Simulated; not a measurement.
# In2O6La2, PBEsol: a self-consistent calculation at fixed positions

Program: an electronic-structure code (development build), plane waves with its own PAW datasets. The cell is a known structure type with other elements put in, at an estimated volume. It was generated, and needn't be a real material.

## Input

Lengths are in Å, energies in eV and positions fractional. Keys for the starting density, mixing and convergence are left out.

```yaml
crystal:
  lattice:
    - [2.907622, 1.678719, 4.697602]
    - [-2.907622, 1.678719, 4.697602]
    - [0.0, -3.357428, 4.697602]
  atoms:
    - { symbol: In, position: [0.0, 0.0, 0.0] }
    - { symbol: In, position: [0.5, 0.5, 0.5] }
    - { symbol: O, position: [0.8048, 0.6952, 0.25] }
    - { symbol: O, position: [0.25, 0.8048, 0.6952] }
    - { symbol: O, position: [0.6952, 0.25, 0.8048] }
    - { symbol: O, position: [0.1952, 0.3048, 0.75] }
    - { symbol: O, position: [0.75, 0.1952, 0.3048] }
    - { symbol: O, position: [0.3048, 0.75, 0.1952] }
    - { symbol: La, position: [0.25, 0.25, 0.25] }
    - { symbol: La, position: [0.75, 0.75, 0.75] }
kpoints:
  mp_grid: { grid: [4, 4, 4], shift: [0.5, 0.5, 0.5] }
magnetization:
  spin_polarized: false
scf:
  occupations: { method: fermi_dirac }
  lower_state_search: "off"
hamiltonian:
  pseudopotentials: { kind: paw }
  xc: pbesol
basis:
  ecutwfc: 420
```

## Result

- Free energy: -26746.9558 eV per cell, -2674.6956 eV per atom (its zero depends on the PAW datasets)
- Energy extrapolated to zero smearing: -26746.9558 eV per cell
- Valence electrons: 84
- k-points at the start of the run: 10
- Spin: not polarised

Electrons near each atom are the smooth valence density's integral over a sphere (radii in Å: In 1.40, O 0.95, La 1.40). The spheres may overlap, only waves up to 11 Å⁻¹ are summed, and the values aren't ionic charges.

| Atom | Electrons |
|---|---|
| In 1 | 12.14 |
| In 2 | 12.14 |
| O 3 | 5.68 |
| O 4 | 5.68 |
| O 5 | 5.68 |
| O 6 | 5.68 |
| O 7 | 5.68 |
| O 8 | 5.68 |
| La 9 | 8.05 |
| La 10 | 8.05 |

Long-wave Fourier components of the smooth valence density, as the integral over the cell of the density times exp(-iG·r), in electrons:

| h k l | d, Å | Re | Im |
|---|---|---|---|
| 0 1 1 | 4.097 | 15.9 | 0.00 |
| 1 0 1 | 4.097 | 15.9 | 0.00 |
| 1 1 0 | 4.097 | 15.9 | 0.00 |
| 0 1 -1 | 2.908 | 12.3 | 0.00 |
| 1 0 -1 | 2.908 | 12.3 | 0.00 |
| 1 -1 0 | 2.908 | 12.3 | 0.00 |
| 1 2 1 | 2.887 | 14.3 | 0.00 |
| 1 1 2 | 2.887 | 14.3 | 0.00 |
| 2 1 1 | 2.887 | 14.3 | 0.00 |
| 0 1 2 | 2.472 | 10.2 | 0.00 |
| 0 2 1 | 2.472 | -10.2 | 0.00 |
| 1 0 2 | 2.472 | -10.2 | 0.00 |
| 1 2 0 | 2.472 | 10.2 | 0.00 |
| 2 0 1 | 2.472 | 10.2 | 0.00 |

This state isn't known to be the ground state.
